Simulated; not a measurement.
# F6Pb2Tl8, PBE: a self-consistent calculation at fixed positions

Program: an electronic-structure code (development build), plane waves with its own PAW datasets. The cell is a known structure type with other elements put in, at an estimated volume. It was generated, and needn't be a real material.

## Input

Lengths are in Å, energies in eV and positions fractional. Keys for the starting density, mixing and convergence are left out.

```yaml
crystal:
  lattice:
    - [0.0, 7.913237, 0.0]
    - [7.913237, 0.0, 0.0]
    - [3.956619, 3.956619, -5.839019]
  atoms:
    - { symbol: F, position: [0.25, 0.25, 0.5] }
    - { symbol: F, position: [0.75, 0.75, 0.5] }
    - { symbol: F, position: [0.836, 0.336, 0.0] }
    - { symbol: F, position: [0.336, 0.164, 0.0] }
    - { symbol: F, position: [0.164, 0.664, 0.0] }
    - { symbol: F, position: [0.664, 0.836, 0.0] }
    - { symbol: Pb, position: [0.0, 0.0, 0.0] }
    - { symbol: Pb, position: [0.5, 0.5, 0.0] }
    - { symbol: Tl, position: [0.8096, 0.3096, 0.676] }
    - { symbol: Tl, position: [0.3096, 0.5144, 0.676] }
    - { symbol: Tl, position: [0.5144, 0.0144, 0.676] }
    - { symbol: Tl, position: [0.0144, 0.8096, 0.676] }
    - { symbol: Tl, position: [0.6904, 0.4856, 0.324] }
    - { symbol: Tl, position: [0.1904, 0.6904, 0.324] }
    - { symbol: Tl, position: [0.9856, 0.1904, 0.324] }
    - { symbol: Tl, position: [0.4856, 0.9856, 0.324] }
kpoints:
  mp_grid: { grid: [3, 3, 3], shift: [0.0, 0.0, 0.5] }
magnetization:
  spin_polarized: false
scf:
  occupations: { method: methfessel_paxton, width: 0.0796 }
  lower_state_search: "off"
hamiltonian:
  pseudopotentials: { kind: paw }
  xc: pbe
basis:
  ecutwfc: 420
```

## Result

- Free energy: -120214.3283 eV per cell, -7513.3955 eV per atom (its zero depends on the PAW datasets)
- Energy extrapolated to zero smearing: -120214.3277 eV per cell
- Valence electrons: 174
- k-points at the start of the run: 6
- Spin: not polarised

Electrons near each atom are the smooth valence density's integral over a sphere (radii in Å: F 0.96, Pb 1.40, Tl 1.40). The spheres may overlap, only waves up to 11 Å⁻¹ are summed, and the values aren't ionic charges.

| Atom | Electrons |
|---|---|
| F 1 | 6.59 |
| F 2 | 6.59 |
| F 3 | 6.59 |
| F 4 | 6.59 |
| F 5 | 6.59 |
| F 6 | 6.59 |
| Pb 7 | 11.77 |
| Pb 8 | 11.77 |
| Tl 9 | 11.21 |
| Tl 10 | 11.21 |
| Tl 11 | 11.21 |
| Tl 12 | 11.21 |
| Tl 13 | 11.21 |
| Tl 14 | 11.21 |
| Tl 15 | 11.21 |
| Tl 16 | 11.21 |

Long-wave Fourier components of the smooth valence density, as its integral over the cell times exp(-iG·r), in electrons:

| h k l | d, Å | Re | Im |
|---|---|---|---|
| 0 0 1 | 5.839 | -2.25 | 0.00 |
| 1 -1 0 | 5.596 | -1.60 | 0.00 |
| 1 1 1 | 5.596 | -1.60 | 0.00 |
| 1 1 0 | 4.040 | 11.5 | 0.00 |
| 1 1 2 | 4.040 | 11.5 | 0.00 |
| 1 -1 1 | 4.040 | 11.5 | 0.00 |
| 1 -1 -1 | 4.040 | 11.5 | 0.00 |
| 0 2 1 | 3.957 | -0.14 | 0.00 |
| 2 0 1 | 3.957 | -0.14 | 0.00 |
| 1 2 1 | 3.387 | 7.27 | 0.00 |
| 1 2 2 | 3.387 | 7.27 | 0.00 |
| 1 -2 0 | 3.387 | -7.27 | 0.00 |
| 1 -2 -1 | 3.387 | -7.27 | 0.00 |
| 2 1 1 | 3.387 | -7.27 | 0.00 |

This state isn't known to be the ground state.
